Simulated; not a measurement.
# Co2Y2In4, PBE: a self-consistent calculation at fixed positions

Program: an electronic-structure code (development build), plane waves with its own PAW datasets. The cell is a known structure type with other elements put in, then strained and with its atoms displaced. It was generated, and needn't be a real material.

## Input

Lengths are in Å, energies in eV and positions fractional. Keys for the starting density, mixing and convergence are left out.

```yaml
crystal:
  lattice:
    - [4.299844, -0.092518, -0.013012]
    - [2.261625, -5.332285, 0.144021]
    - [0.022012, 0.210911, -7.244617]
  atoms:
    - { symbol: Co, position: [0.868847, 0.40882, 0.701103] }
    - { symbol: Co, position: [0.248764, 0.576441, 0.249965] }
    - { symbol: "Y", position: [0.122051, 0.891875, 0.727319] }
    - { symbol: "Y", position: [0.958615, 0.125644, 0.215115] }
    - { symbol: In, position: [0.378589, 0.367165, 0.951967] }
    - { symbol: In, position: [0.608128, 0.737955, 0.434618] }
    - { symbol: In, position: [0.735022, 0.70055, 0.020432] }
    - { symbol: In, position: [0.395779, 0.242907, 0.6087] }
kpoints:
  mp_grid: { grid: [5, 4, 3], shift: [0.5, 0.5, 0.5] }
magnetization:
  spin_polarized: false
scf:
  occupations: { method: fermi_dirac }
  lower_state_search: "off"
hamiltonian:
  pseudopotentials: { kind: paw }
  xc: pbe
basis:
  ecutwfc: 420
```

## Result

- Free energy: -40340.2975 eV per cell, -5042.5372 eV per atom (its zero depends on the PAW datasets)
- Energy extrapolated to zero smearing: -40340.1970 eV per cell
- Valence electrons: 108
- k-points at the start of the run: 30
- Spin: not polarised

Electrons near each atom are the smooth valence density's integral over a sphere (radii in Å: Co 1.39, Y 1.40, In 1.40). The spheres may overlap, only waves up to 11 Å⁻¹ are summed, and the values aren't ionic charges.

| Atom | Electrons |
|---|---|
| Co 1 | 16.96 |
| Co 2 | 16.71 |
| Y 3 | 8.98 |
| Y 4 | 8.80 |
| In 5 | 11.84 |
| In 6 | 11.71 |
| In 7 | 11.67 |
| In 8 | 11.99 |

Long-wave Fourier components of the smooth valence density, as its integral over the cell times exp(-iG·r), in electrons:

| h k l | d, Å | Re | Im |
|---|---|---|---|
| 0 0 1 | 7.236 | -1.24 | 4.08 |
| 0 1 0 | 5.276 | -25.0 | 0.35 |
| 0 1 -1 | 4.385 | -23.1 | 0.63 |
| 0 1 1 | 4.150 | 13.2 | 2.47 |
| 1 1 0 | 4.040 | -3.26 | -0.35 |
| 1 0 0 | 3.921 | -0.81 | -3.76 |
| 0 0 2 | 3.618 | -13.4 | -12.0 |
| 1 1 -1 | 3.550 | -10.9 | 18.1 |
| 1 1 1 | 3.506 | 14.2 | 1.59 |
| 1 0 1 | 3.490 | -6.65 | 3.86 |
| 1 0 -1 | 3.407 | 11.5 | -4.14 |
| 0 1 -2 | 3.067 | 18.7 | 5.69 |
| 0 1 2 | 2.906 | -6.17 | 6.23 |
| 1 2 0 | 2.781 | 11.8 | -6.46 |

This state isn't known to be the ground state.
